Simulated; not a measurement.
# CH4, r2SCAN: a self-consistent calculation at fixed positions

Program: an electronic-structure code (development build), plane waves with its own PAW datasets. The system is an isolated atom, molecule or cluster in a periodic box.

## Input

Lengths are in Å, energies in eV and positions fractional. Keys for the starting density, mixing and convergence are left out.

```yaml
crystal:
  lattice:
    - [8.772167, 0.0, 0.0]
    - [0.0, 9.066835, 0.0]
    - [0.0, 0.0, 9.132357]
  atoms:
    - { symbol: C, position: [0.515848892, 0.520283605, 0.495527166] }
    - { symbol: H, position: [0.582287281, 0.551821361, 0.400354258] }
    - { symbol: H, position: [0.416793059, 0.596752522, 0.5129764] }
    - { symbol: H, position: [0.472892223, 0.403247478, 0.476538612] }
    - { symbol: H, position: [0.583206941, 0.519137067, 0.599645742] }
kpoints:
  mp_grid: { grid: [1, 1, 1], shift: [0.0, 0.0, 0.0] }
magnetization:
  spin_polarized: false
scf:
  occupations: { method: fixed }
  lower_state_search: "off"
hamiltonian:
  pseudopotentials: { kind: paw }
  xc: r2scan
basis:
  ecutwfc: 500
```

## Result

- Free energy: -316.6015 eV per cell, -63.3203 eV per atom (its zero depends on the PAW datasets)
- Valence electrons: 8
- k-points at the start of the run: 1
- Spin: not polarised

Electrons near each atom are the smooth valence density's integral over a sphere (radii in Å: C 1.06, H 0.66). The spheres may overlap, only waves up to 11 Å⁻¹ are summed, and the values aren't ionic charges.

| Atom | Electrons |
|---|---|
| C 1 | 4.49 |
| H 2 | 0.88 |
| H 3 | 0.84 |
| H 4 | 0.82 |
| H 5 | 0.84 |

Long-wave Fourier components of the smooth valence density, as its integral over the cell times exp(-iG·r), in electrons:

| h k l | d, Å | Re | Im |
|---|---|---|---|
| 0 0 1 | 9.132 | -7.23 | -0.17 |
| 0 1 0 | 9.067 | -7.16 | 0.90 |
| 1 0 0 | 8.772 | -7.15 | 0.68 |
| 0 1 1 | 6.434 | 6.48 | -0.66 |
| 0 1 -1 | 6.434 | 6.47 | -0.91 |
| 1 0 1 | 6.326 | 6.50 | -0.33 |
| 1 0 -1 | 6.326 | 6.47 | -0.67 |
| 1 1 0 | 6.304 | 6.34 | -1.45 |
| 1 -1 0 | 6.304 | 6.49 | 0.03 |
| 1 1 1 | 5.188 | -5.78 | 1.13 |
| 1 1 -1 | 5.188 | -5.78 | 1.25 |
| 1 -1 1 | 5.188 | -5.87 | -0.31 |
| 1 -1 -1 | 5.188 | -5.85 | 0.09 |
| 0 0 2 | 4.566 | 5.36 | 0.28 |

This state isn't known to be the ground state.
